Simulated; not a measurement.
# Cu2Sm2O4, r2SCAN: a self-consistent calculation at fixed positions

Program: an electronic-structure code (development build), plane waves with its own PAW datasets. The cell is disordered. It was generated, and needn't be a real material.

## Input

Lengths are in Å, energies in eV and positions fractional. Keys for the starting density, mixing and convergence are left out.

```yaml
crystal:
  lattice:
    - [5.133647, -0.321716, -0.333992]
    - [0.097252, 5.436375, -0.994108]
    - [-0.79957, 0.24546, 5.290254]
  atoms:
    - { symbol: Cu, position: [0.882031, 0.738305, 0.855038] }
    - { symbol: Cu, position: [0.371332, 0.87287, 0.146026] }
    - { symbol: Sm, position: [0.14054, 0.380366, 0.223991] }
    - { symbol: Sm, position: [0.723639, 0.19999, 0.610434] }
    - { symbol: O, position: [0.388778, 0.496756, 0.797811] }
    - { symbol: O, position: [0.669925, 0.638883, 0.35895] }
    - { symbol: O, position: [0.206353, 0.049387, 0.799274] }
    - { symbol: O, position: [0.952507, 0.829414, 0.314153] }
kpoints:
  mp_grid: { grid: [4, 4, 4], shift: [0.0, 0.0, 0.5] }
magnetization:
  spin_polarized: false
scf:
  occupations: { method: fermi_dirac, width: 0.0222 }
  lower_state_search: standard
hamiltonian:
  pseudopotentials: { kind: paw }
  xc: r2scan
basis:
  ecutwfc: 500
```

## Result

- Free energy: -32036.3841 eV per cell, -4004.5480 eV per atom (its zero depends on the PAW datasets)
- Energy extrapolated to zero smearing: -32036.3748 eV per cell
- Valence electrons: 94
- k-points at the start of the run: 32
- Spin: not polarised

Electrons near each atom are the smooth valence density's integral over a sphere (radii in Å: Cu 1.40, Sm 1.40, O 0.95). The spheres may overlap, only waves up to 11 Å⁻¹ are summed, and the values aren't ionic charges.

| Atom | Electrons |
|---|---|
| Cu 1 | 18.04 |
| Cu 2 | 18.15 |
| Sm 3 | 13.56 |
| Sm 4 | 13.59 |
| O 5 | 5.40 |
| O 6 | 5.41 |
| O 7 | 5.42 |
| O 8 | 5.38 |

Long-wave Fourier components of the smooth valence density, as its integral over the cell times exp(-iG·r), in electrons:

| h k l | d, Å | Re | Im |
|---|---|---|---|
| 0 1 0 | 5.466 | 4.22 | 16.3 |
| 0 0 1 | 5.174 | 11.1 | -2.90 |
| 1 0 0 | 5.023 | 6.32 | -0.91 |
| 1 0 -1 | 4.086 | 22.3 | -21.3 |
| 0 1 -1 | 4.065 | -1.28 | 18.8 |
| 1 -1 0 | 3.821 | -0.31 | -6.30 |
| 1 1 0 | 3.587 | -8.96 | -0.40 |
| 0 1 1 | 3.511 | 7.54 | 17.3 |
| 1 1 -1 | 3.377 | 6.57 | -15.0 |
| 1 0 1 | 3.260 | -16.3 | -8.41 |
| 1 -1 -1 | 3.177 | -13.0 | -17.6 |
| 1 -1 1 | 2.980 | 15.2 | 6.84 |
| 0 2 0 | 2.733 | -15.3 | 12.2 |
| 1 1 1 | 2.649 | -28.5 | 2.15 |

This state isn't known to be the ground state.
